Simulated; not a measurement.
# Be2O2, LDA with spin-orbit coupling: a self-consistent calculation at fixed positions

Program: an electronic-structure code (development build), plane waves with its own PAW datasets. The cell is strained, with displaced atoms. It was generated, and needn't be a real material.

## Input

Lengths are in Å, energies in eV and positions fractional. Keys for the starting density, mixing and convergence are left out.

```yaml
crystal:
  lattice:
    - [2.766153, -0.00233, -0.001945]
    - [-1.385095, 2.39355, 0.002975]
    - [-0.003157, 0.003754, 4.486377]
  atoms:
    - { symbol: Be, position: [0.353305, 0.677897, 0.012948] }
    - { symbol: Be, position: [0.683492, 0.357271, 0.499139] }
    - { symbol: O, position: [0.330759, 0.660086, 0.374428] }
    - { symbol: O, position: [0.656601, 0.328004, 0.879054] }
kpoints:
  mp_grid: { grid: [7, 7, 4], shift: [0.0, 0.0, 0.5] }
magnetization:
  noncollinear: true
  spin_orbit: true
scf:
  occupations: { method: fermi_dirac }
hamiltonian:
  pseudopotentials: { kind: paw_fr }
  xc: lda
basis:
  ecutwfc: 420
```

## Result

- Free energy: -1293.2406 eV per cell, -323.3102 eV per atom (its zero depends on the PAW datasets)
- Energy extrapolated to zero smearing: -1293.2406 eV per cell
- Valence electrons: 16
- k-points at the start of the run: 98
- Spin: spinor wavefunctions, with every site's spin moment under 0.01 μB

Electrons near each atom are the smooth valence density's integral over a sphere (radii in Å: Be 1.31, O 0.95). The spheres may overlap, only waves up to 11 Å⁻¹ are summed, and the values aren't ionic charges.

| Atom | Electrons |
|---|---|
| Be 1 | 4.01 |
| Be 2 | 3.85 |
| O 3 | 5.87 |
| O 4 | 5.83 |

Long-wave Fourier components of the smooth valence density, as the integral over the cell of the density times exp(-iG·r), in electrons:

| h k l | d, Å | Re | Im |
|---|---|---|---|
| 0 0 1 | 4.486 | 0.12 | -0.19 |
| 1 -1 0 | 2.397 | -3.85 | 0.01 |
| 1 0 0 | 2.393 | -4.21 | -0.15 |
| 0 1 0 | 2.392 | -4.10 | -0.11 |
| 0 0 2 | 2.243 | 0.52 | 7.06 |
| 1 -1 -1 | 2.116 | -4.09 | -3.95 |
| 0 1 1 | 2.112 | 4.14 | -3.62 |
| 1 -1 1 | 2.112 | 4.04 | -3.83 |
| 1 0 -1 | 2.112 | 3.71 | 3.88 |
| 1 0 1 | 2.111 | -4.17 | 3.66 |
| 0 1 -1 | 2.110 | -3.82 | -4.02 |
| 1 -1 -2 | 1.639 | -0.04 | 1.92 |
| 0 1 2 | 1.638 | 0.02 | -2.28 |
| 1 0 -2 | 1.637 | -0.15 | 2.34 |

This state isn't known to be the ground state.
